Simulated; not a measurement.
# Cu2Na2Te2Sn3Rh3Tm3, PBE: a self-consistent calculation at fixed positions

Program: an electronic-structure code (development build), plane waves with its own PAW datasets. The cell is a stack of two films. It was generated, and needn't be a real material.

## Input

Lengths are in Å, energies in eV and positions fractional. Keys for the starting density, mixing and convergence are left out.

```yaml
crystal:
  lattice:
    - [4.049424, -0.000675, 0.000987]
    - [0.001224, -7.36173, 0.006892]
    - [0.002888, -0.011113, 11.920803]
  atoms:
    - { symbol: Cu, position: [0.960133, 0.992243, 0.290028] }
    - { symbol: Cu, position: [0.393817, 0.973674, 0.096279] }
    - { symbol: Na, position: [0.31326, 0.685996, 0.29201] }
    - { symbol: Na, position: [0.857672, 0.276454, 0.103342] }
    - { symbol: Te, position: [0.364108, 0.211574, 0.301139] }
    - { symbol: Te, position: [0.869683, 0.760829, 0.089803] }
    - { symbol: Sn, position: [0.457192, 0.609571, 0.850686] }
    - { symbol: Sn, position: [0.522617, 0.087078, 0.632639] }
    - { symbol: Sn, position: [0.428974, 0.703593, 0.490952] }
    - { symbol: Rh, position: [0.444222, 0.449003, 0.674709] }
    - { symbol: Rh, position: [0.440665, 0.953257, 0.82554] }
    - { symbol: Tm, position: [0.950396, 0.763595, 0.70428] }
    - { symbol: Tm, position: [0.035238, 0.219627, 0.807446] }
    - { symbol: Tm, position: [0.992628, 0.351313, 0.52944] }
    - { symbol: Rh, position: [0.923301, 0.975772, 0.480271] }
kpoints:
  mp_grid: { grid: [5, 3, 2], shift: [0.0, 0.0, 0.5] }
magnetization:
  spin_polarized: false
scf:
  occupations: { method: fermi_dirac }
  lower_state_search: "off"
hamiltonian:
  pseudopotentials: { kind: paw }
  xc: pbe
basis:
  ecutwfc: 420
```

## Result

- Free energy: -106201.0062 eV per cell, -7080.0671 eV per atom (its zero depends on the PAW datasets)
- Energy extrapolated to zero smearing: -106200.3868 eV per cell
- Valence electrons: 250
- k-points at the start of the run: 15
- Spin: not polarised

Electrons near each atom are the smooth valence density's integral over a sphere (radii in Å: Cu 1.40, Na 1.40, Te 1.40, Sn 1.40, Rh 1.40, Tm 1.40). The spheres may overlap, only waves up to 11 Å⁻¹ are summed, and the values aren't ionic charges.

| Atom | Electrons |
|---|---|
| Cu 1 | 18.78 |
| Cu 2 | 18.38 |
| Na 3 | 8.49 |
| Na 4 | 8.25 |
| Te 5 | 14.19 |
| Te 6 | 14.15 |
| Sn 7 | 12.47 |
| Sn 8 | 12.58 |
| Sn 9 | 12.32 |
| Rh 10 | 16.52 |
| Rh 11 | 16.45 |
| Tm 12 | 21.04 |
| Tm 13 | 20.99 |
| Tm 14 | 21.02 |
| Rh 15 | 16.32 |

Long-wave Fourier components of the smooth valence density, as its integral over the cell times exp(-iG·r), in electrons:

| h k l | d, Å | Re | Im |
|---|---|---|---|
| 0 0 1 | 11.921 | -27.7 | 28.5 |
| 0 1 0 | 7.362 | 42.0 | 2.52 |
| 0 1 1 | 6.269 | 13.3 | -12.9 |
| 0 1 -1 | 6.258 | 10.2 | 37.6 |
| 0 0 2 | 5.960 | -28.5 | -16.4 |
| 0 1 2 | 4.637 | -5.14 | 8.41 |
| 0 1 -2 | 4.628 | -17.8 | -4.22 |
| 1 0 0 | 4.049 | 16.5 | -13.8 |
| 0 0 3 | 3.974 | -23.2 | -22.4 |
| 1 0 1 | 3.835 | -19.2 | -7.25 |
| 1 0 -1 | 3.834 | -17.9 | 4.87 |
| 0 2 0 | 3.681 | -9.96 | 8.42 |
| 1 1 0 | 3.549 | 2.70 | -11.5 |
| 1 -1 0 | 3.548 | 14.7 | 18.2 |

This state isn't known to be the ground state.
